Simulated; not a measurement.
# C4Rb4Pd2, PBE: a self-consistent calculation at fixed positions

Program: an electronic-structure code (development build), plane waves with its own PAW datasets. The cell is a slab in vacuum. It was generated, and needn't be a real material.

## Input

Lengths are in Å, energies in eV and positions fractional. Keys for the starting density, mixing and convergence are left out.

```yaml
crystal:
  lattice:
    - [5.539346, 0.0, 0.0]
    - [2.781166, -4.777332, 0.0]
    - [0.0, 0.0, 23.080715]
  atoms:
    - { symbol: C, position: [0.984649, 0.017613, 0.058915] }
    - { symbol: C, position: [0.994599, 0.980658, 0.291822] }
    - { symbol: C, position: [0.009417, 0.980401, 0.114341] }
    - { symbol: C, position: [0.982684, 0.980237, 0.35106] }
    - { symbol: Rb, position: [0.339984, 0.334734, 0.029799] }
    - { symbol: Rb, position: [0.335423, 0.313369, 0.263715] }
    - { symbol: Rb, position: [0.686239, 0.666704, 0.138962] }
    - { symbol: Rb, position: [0.660254, 0.679391, 0.376293] }
    - { symbol: Pd, position: [0.994065, 0.991341, 0.207042] }
    - { symbol: Pd, position: [0.014839, 0.989031, 0.438616] }
kpoints:
  mp_grid: { grid: [4, 4, 1], shift: [0.0, 0.0, 0.0] }
magnetization:
  spin_polarized: false
scf:
  occupations: { method: fermi_dirac }
  lower_state_search: "off"
hamiltonian:
  pseudopotentials: { kind: paw }
  xc: pbe
basis:
  ecutwfc: 420
```

## Result

- Free energy: -28015.6343 eV per cell, -2801.5634 eV per atom (its zero depends on the PAW datasets)
- Energy extrapolated to zero smearing: -28015.6334 eV per cell
- Valence electrons: 88
- k-points at the start of the run: 10
- Spin: not polarised

Electrons near each atom are the smooth valence density's integral over a sphere (radii in Å: C 1.06, Rb 1.40, Pd 1.40). The spheres may overlap, only waves up to 11 Å⁻¹ are summed, and the values aren't ionic charges.

| Atom | Electrons |
|---|---|
| C 1 | 4.03 |
| C 2 | 4.03 |
| C 3 | 4.11 |
| C 4 | 3.96 |
| Rb 5 | 7.44 |
| Rb 6 | 7.46 |
| Rb 7 | 7.46 |
| Rb 8 | 7.46 |
| Pd 9 | 17.47 |
| Pd 10 | 17.21 |

Long-wave Fourier components of the smooth valence density, as its integral over the cell times exp(-iG·r), in electrons:

| h k l | d, Å | Re | Im |
|---|---|---|---|
| 0 0 1 | 23.081 | -1.22 | -58.6 |
| 0 0 2 | 11.540 | -5.37 | 0.84 |
| 0 0 3 | 7.694 | -5.89 | -15.2 |
| 0 0 4 | 5.770 | 1.87 | 16.0 |
| 1 1 0 | 4.797 | 29.7 | 2.81 |
| 1 0 0 | 4.787 | 31.1 | 0.22 |
| 0 1 0 | 4.777 | 32.0 | 2.62 |
| 1 1 1 | 4.697 | -8.36 | -14.0 |
| 1 1 -1 | 4.697 | -10.2 | 25.5 |
| 1 0 1 | 4.688 | -6.79 | -24.7 |
| 1 0 -1 | 4.688 | -11.1 | 17.9 |
| 0 1 1 | 4.678 | -6.41 | -28.4 |
| 0 1 -1 | 4.678 | -13.2 | 15.5 |
| 0 0 5 | 4.616 | 16.8 | -17.4 |

This state isn't known to be the ground state.
